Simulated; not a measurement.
# S4Na6Au2, r2SCAN: a self-consistent calculation at fixed positions

Program: an electronic-structure code (development build), plane waves with its own PAW datasets. The cell is strained, with displaced atoms. It was generated, and needn't be a real material.

## Input

Lengths are in Å, energies in eV and positions fractional. Keys for the starting density, mixing and convergence are left out.

```yaml
crystal:
  lattice:
    - [3.840509, 2.22153, 5.637748]
    - [-3.875748, 2.219358, 5.662776]
    - [-0.0195, -4.470829, 5.662118]
  atoms:
    - { symbol: S, position: [0.142237, 0.14151, 0.120608] }
    - { symbol: S, position: [0.357465, 0.356423, 0.368635] }
    - { symbol: S, position: [0.87208, 0.859416, 0.850235] }
    - { symbol: S, position: [0.639999, 0.627449, 0.650422] }
    - { symbol: Na, position: [0.959509, 0.53797, 0.255517] }
    - { symbol: Na, position: [0.247356, 0.977568, 0.526511] }
    - { symbol: Na, position: [0.537543, 0.26606, 0.962234] }
    - { symbol: Na, position: [0.024928, 0.466973, 0.773932] }
    - { symbol: Na, position: [0.752979, 0.026554, 0.46782] }
    - { symbol: Na, position: [0.482097, 0.742767, 0.031346] }
    - { symbol: Au, position: [0.020585, 0.995364, 0.015329] }
    - { symbol: Au, position: [0.488701, 0.503485, 0.499788] }
kpoints:
  mp_grid: { grid: [3, 3, 3], shift: [0.5, 0.0, 0.5] }
magnetization:
  spin_polarized: false
scf:
  occupations: { method: fermi_dirac, width: 0.0115 }
  lower_state_search: "off"
hamiltonian:
  pseudopotentials: { kind: paw }
  xc: r2scan
basis:
  ecutwfc: 500
```

## Result

- Free energy: -38894.0625 eV per cell, -3241.1719 eV per atom (its zero depends on the PAW datasets)
- Energy extrapolated to zero smearing: -38894.0625 eV per cell
- Valence electrons: 116
- k-points at the start of the run: 14
- Spin: not polarised

Electrons near each atom are the smooth valence density's integral over a sphere (radii in Å: S 1.32, Na 1.40, Au 1.40). The spheres may overlap, only waves up to 11 Å⁻¹ are summed, and the values aren't ionic charges.

| Atom | Electrons |
|---|---|
| S 1 | 5.60 |
| S 2 | 5.38 |
| S 3 | 5.29 |
| S 4 | 5.34 |
| Na 5 | 8.23 |
| Na 6 | 8.24 |
| Na 7 | 8.24 |
| Na 8 | 8.28 |
| Na 9 | 8.24 |
| Na 10 | 8.25 |
| Au 11 | 18.07 |
| Au 12 | 17.94 |

Long-wave Fourier components of the smooth valence density, as the integral over the cell of the density times exp(-iG·r), in electrons:

| h k l | d, Å | Re | Im |
|---|---|---|---|
| 0 0 1 | 6.232 | 1.00 | -0.62 |
| 0 1 0 | 6.226 | -1.25 | 0.62 |
| 1 0 0 | 6.205 | 0.40 | -1.93 |
| 1 1 1 | 5.654 | -0.04 | -4.39 |
| 0 1 1 | 5.270 | 18.1 | -1.88 |
| 1 1 0 | 5.244 | 19.7 | -1.70 |
| 1 0 1 | 5.239 | 19.5 | -1.84 |
| 1 0 -1 | 3.863 | 24.5 | 0.85 |
| 0 1 -1 | 3.861 | 21.0 | 1.87 |
| 1 -1 0 | 3.858 | 26.2 | -2.38 |
| 1 1 2 | 3.588 | 21.6 | -5.79 |
| 1 2 1 | 3.587 | 22.8 | -3.64 |
| 2 1 1 | 3.569 | 20.6 | -2.27 |
| 1 -1 -1 | 3.285 | -0.22 | -1.45 |

This state isn't known to be the ground state.
